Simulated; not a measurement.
# As2Mn4O8, PBE +U: a self-consistent calculation at fixed positions

Program: an electronic-structure code (development build), plane waves with its own PAW datasets. The cell is a known structure type with other elements put in, at an estimated volume. It was generated, and needn't be a real material.

## Input

Lengths are in Å, energies in eV and positions fractional. Keys for the starting density, mixing and convergence are left out.

```yaml
crystal:
  lattice:
    - [4.96960857, 0.0, 0.0]
    - [0.0, 8.83153307, 0.0]
    - [0.0, 0.0, 2.74426161]
  atoms:
    - { symbol: As, position: [0.0, 0.0, 0.0] }
    - { symbol: As, position: [0.5, 0.5, 0.0] }
    - { symbol: Mn, position: [0.0819, 0.3329, 0.5], spin: 4.5 }
    - { symbol: Mn, position: [0.9181, 0.6671, 0.5], spin: 4.5 }
    - { symbol: Mn, position: [0.5819, 0.1671, 0.5], spin: -4.5 }
    - { symbol: Mn, position: [0.4181, 0.8329, 0.5], spin: -4.5 }
    - { symbol: O, position: [0.2164, 0.0448, 0.5] }
    - { symbol: O, position: [0.7836, 0.9552, 0.5] }
    - { symbol: O, position: [0.7164, 0.4552, 0.5] }
    - { symbol: O, position: [0.2836, 0.5448, 0.5] }
    - { symbol: O, position: [0.3925, 0.3087, 0.0] }
    - { symbol: O, position: [0.6075, 0.6913, 0.0] }
    - { symbol: O, position: [0.8925, 0.1913, 0.0] }
    - { symbol: O, position: [0.1075, 0.8087, 0.0] }
kpoints:
  mp_grid: { grid: [4, 2, 7], shift: [0.5, 0.5, 0.0] }
magnetization:
  spin_polarized: true
scf:
  occupations: { method: fermi_dirac }
hamiltonian:
  pseudopotentials: { kind: paw }
  xc: pbe
  hubbard:
    projectors: all-electron-ortho-atomic
    sites: [{ species: Mn, l: d, u_eff: 4.53 }]
total_charge: -1
basis:
  ecutwfc: 420
```

## Result

- Free energy: -29812.1957 eV per cell, -2129.4425 eV per atom (its zero depends on the PAW datasets)
- Energy extrapolated to zero smearing: -29812.1534 eV per cell
- Valence electrons: 139
- k-points at the start of the run: 16
- Spin: collinear
- Total spin moment of the cell: about 0.0 μB

Electrons near each atom are the smooth valence density's integral over a sphere (radii in Å: As 1.40, Mn 1.40, O 0.95). The spheres may overlap, only waves up to 11 Å⁻¹ are summed, and the values aren't ionic charges. The spin moments are the program's own, from other spheres that don't overlap.

| Atom | Electrons | Spin moment, μB |
|---|---|---|
| As 1 | 17.29 | 0.01 |
| As 2 | 17.29 | -0.01 |
| Mn 3 | 14.89 | 3.83 |
| Mn 4 | 14.89 | 3.83 |
| Mn 5 | 14.89 | -3.83 |
| Mn 6 | 14.89 | -3.83 |
| O 7 | 6.00 | -0.03 |
| O 8 | 6.00 | -0.03 |
| O 9 | 6.00 | 0.03 |
| O 10 | 6.00 | 0.03 |
| O 11 | 5.97 | 0.01 |
| O 12 | 5.97 | 0.01 |
| O 13 | 5.97 | -0.01 |
| O 14 | 5.97 | -0.01 |

Long-wave Fourier components of the smooth valence density, as its integral over the cell times exp(-iG·r), in electrons:

| h k l | d, Å | Re | Im |
|---|---|---|---|
| 0 2 0 | 4.416 | 1.09 | 0.00 |
| 1 1 0 | 4.331 | 12.4 | 0.00 |
| 1 -1 0 | 4.331 | 12.4 | 0.00 |
| 1 2 0 | 3.301 | 16.9 | 0.00 |
| 1 -2 0 | 3.301 | -16.9 | 0.00 |
| 0 0 1 | 2.744 | -20.5 | 0.00 |
| 1 3 0 | 2.533 | 41.2 | 0.00 |
| 1 -3 0 | 2.533 | 41.2 | 0.00 |
| 2 0 0 | 2.485 | 25.8 | 0.00 |
| 2 1 0 | 2.392 | -14.7 | 0.00 |
| 2 -1 0 | 2.392 | 14.7 | 0.00 |
| 0 2 1 | 2.331 | 10.9 | 0.00 |
| 0 2 -1 | 2.331 | 10.9 | 0.00 |
| 1 1 1 | 2.318 | 32.6 | 0.00 |

This state isn't known to be the ground state.
